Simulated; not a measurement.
# Ba2H2Cl2, PBE: a self-consistent calculation at fixed positions

Program: an electronic-structure code (development build), plane waves with its own PAW datasets. The cell is strained, with displaced atoms. It was generated, and needn't be a real material.

## Input

Lengths are in Å, energies in eV and positions fractional. Keys for the starting density, mixing and convergence are left out.

```yaml
crystal:
  lattice:
    - [4.3397, -0.02343, -0.007055]
    - [-0.02343, 4.34984, -0.011211]
    - [-0.011527, -0.018317, 7.09112]
  atoms:
    - { symbol: Ba, position: [0.012406, 0.545468, 0.220413] }
    - { symbol: Ba, position: [0.525801, 0.994005, 0.762008] }
    - { symbol: H, position: [0.067478, 0.018455, 0.020156] }
    - { symbol: H, position: [0.47639, 0.455022, 0.982425] }
    - { symbol: Cl, position: [0.995014, 0.544974, 0.621037] }
    - { symbol: Cl, position: [0.47979, 0.000982, 0.31649] }
kpoints:
  mp_grid: { grid: [4, 4, 3], shift: [0.5, 0.5, 0.5] }
magnetization:
  spin_polarized: false
scf:
  occupations: { method: fermi_dirac }
  lower_state_search: "off"
hamiltonian:
  pseudopotentials: { kind: paw }
  xc: pbe
basis:
  ecutwfc: 420
```

## Result

- Free energy: -14098.7284 eV per cell, -2349.7881 eV per atom (its zero depends on the PAW datasets)
- Energy extrapolated to zero smearing: -14098.7284 eV per cell
- Valence electrons: 36
- k-points at the start of the run: 24
- Spin: not polarised

Electrons near each atom are the smooth valence density's integral over a sphere (radii in Å: Ba 1.40, H 0.66, Cl 1.28). The spheres may overlap, only waves up to 11 Å⁻¹ are summed, and the values aren't ionic charges.

| Atom | Electrons |
|---|---|
| Ba 1 | 7.40 |
| Ba 2 | 7.35 |
| H 3 | 0.63 |
| H 4 | 0.63 |
| Cl 5 | 6.28 |
| Cl 6 | 6.27 |

Long-wave Fourier components of the smooth valence density, as its integral over the cell times exp(-iG·r), in electrons:

| h k l | d, Å | Re | Im |
|---|---|---|---|
| 0 0 1 | 7.091 | -2.87 | -1.35 |
| 0 1 0 | 4.350 | 0.44 | 2.86 |
| 1 0 0 | 4.340 | 0.05 | -0.56 |
| 0 1 -1 | 3.716 | 0.58 | -2.92 |
| 1 0 -1 | 3.707 | 0.80 | 1.93 |
| 0 1 1 | 3.699 | 1.09 | 0.81 |
| 1 0 1 | 3.696 | -2.77 | -2.73 |
| 0 0 2 | 3.546 | -9.45 | -2.05 |
| 1 -1 0 | 3.089 | -12.7 | -2.03 |
| 1 1 0 | 3.056 | -12.6 | 2.08 |
| 1 -1 1 | 2.833 | 3.42 | 1.30 |
| 1 -1 -1 | 2.830 | 5.31 | -0.28 |
| 1 1 -1 | 2.812 | 4.60 | -0.85 |
| 1 1 1 | 2.800 | 3.93 | 0.30 |

This state isn't known to be the ground state.
